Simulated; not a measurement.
# Tm2Au2Sn2, a composed functional: a self-consistent calculation at fixed positions

Program: an electronic-structure code (development build), plane waves with its own PAW datasets. The cell is a known structure type with other elements put in, then strained and with its atoms displaced. It was generated, and needn't be a real material.

## Input

Lengths are in Å, energies in eV and positions fractional. Keys for the starting density, mixing and convergence are left out.

```yaml
crystal:
  lattice:
    - [4.588886, 0.002368, 0.011056]
    - [-2.292392, 3.868243, -0.023615]
    - [0.02022, -0.038197, 8.214938]
  atoms:
    - { symbol: Tm, position: [0.964183, 0.963503, 0.040714] }
    - { symbol: Tm, position: [0.984755, 0.999455, 0.478365] }
    - { symbol: Au, position: [0.287523, 0.629389, 0.254172] }
    - { symbol: Au, position: [0.716617, 0.364338, 0.733489] }
    - { symbol: Sn, position: [0.28932, 0.577247, 0.767121] }
    - { symbol: Sn, position: [0.698366, 0.368022, 0.315644] }
kpoints:
  mp_grid: { grid: [5, 5, 3], shift: [0.0, 0.5, 0.0] }
magnetization:
  spin_polarized: false
scf:
  occupations: { method: fermi_dirac }
  lower_state_search: standard
hamiltonian:
  pseudopotentials: { kind: paw }
  xc: { exchange: r2scan, correlation: pbe }
basis:
  ecutwfc: 500
```

## Result

- Free energy: -64241.6192 eV per cell, -10706.9365 eV per atom (its zero depends on the PAW datasets)
- Energy extrapolated to zero smearing: -64241.2957 eV per cell
- Valence electrons: 112
- k-points at the start of the run: 38
- Spin: not polarised

Electrons near each atom are the smooth valence density's integral over a sphere (radii in Å: Tm 1.40, Au 1.40, Sn 1.40). The spheres may overlap, only waves up to 11 Å⁻¹ are summed, and the values aren't ionic charges.

| Atom | Electrons |
|---|---|
| Tm 1 | 20.73 |
| Tm 2 | 20.89 |
| Au 3 | 18.13 |
| Au 4 | 18.10 |
| Sn 5 | 12.56 |
| Sn 6 | 12.66 |

Long-wave Fourier components of the smooth valence density, as its integral over the cell times exp(-iG·r), in electrons:

| h k l | d, Å | Re | Im |
|---|---|---|---|
| 0 0 1 | 8.215 | -6.60 | -7.44 |
| 0 0 2 | 4.107 | -12.2 | 3.48 |
| 1 0 0 | 3.949 | 23.5 | 5.64 |
| 1 -1 0 | 3.945 | 12.3 | 3.08 |
| 0 1 0 | 3.869 | 0.77 | 1.06 |
| 1 -1 1 | 3.569 | 7.81 | -1.94 |
| 1 0 -1 | 3.560 | 8.29 | 2.24 |
| 1 0 1 | 3.558 | -7.20 | -9.28 |
| 1 -1 -1 | 3.544 | -3.30 | 8.88 |
| 0 1 -1 | 3.513 | -8.09 | 16.3 |
| 0 1 1 | 3.488 | 11.9 | -0.80 |
| 1 -1 2 | 2.858 | 45.7 | -7.57 |
| 1 0 -2 | 2.848 | 35.7 | 12.0 |
| 1 0 2 | 2.846 | 36.2 | 1.72 |

This state isn't known to be the ground state.
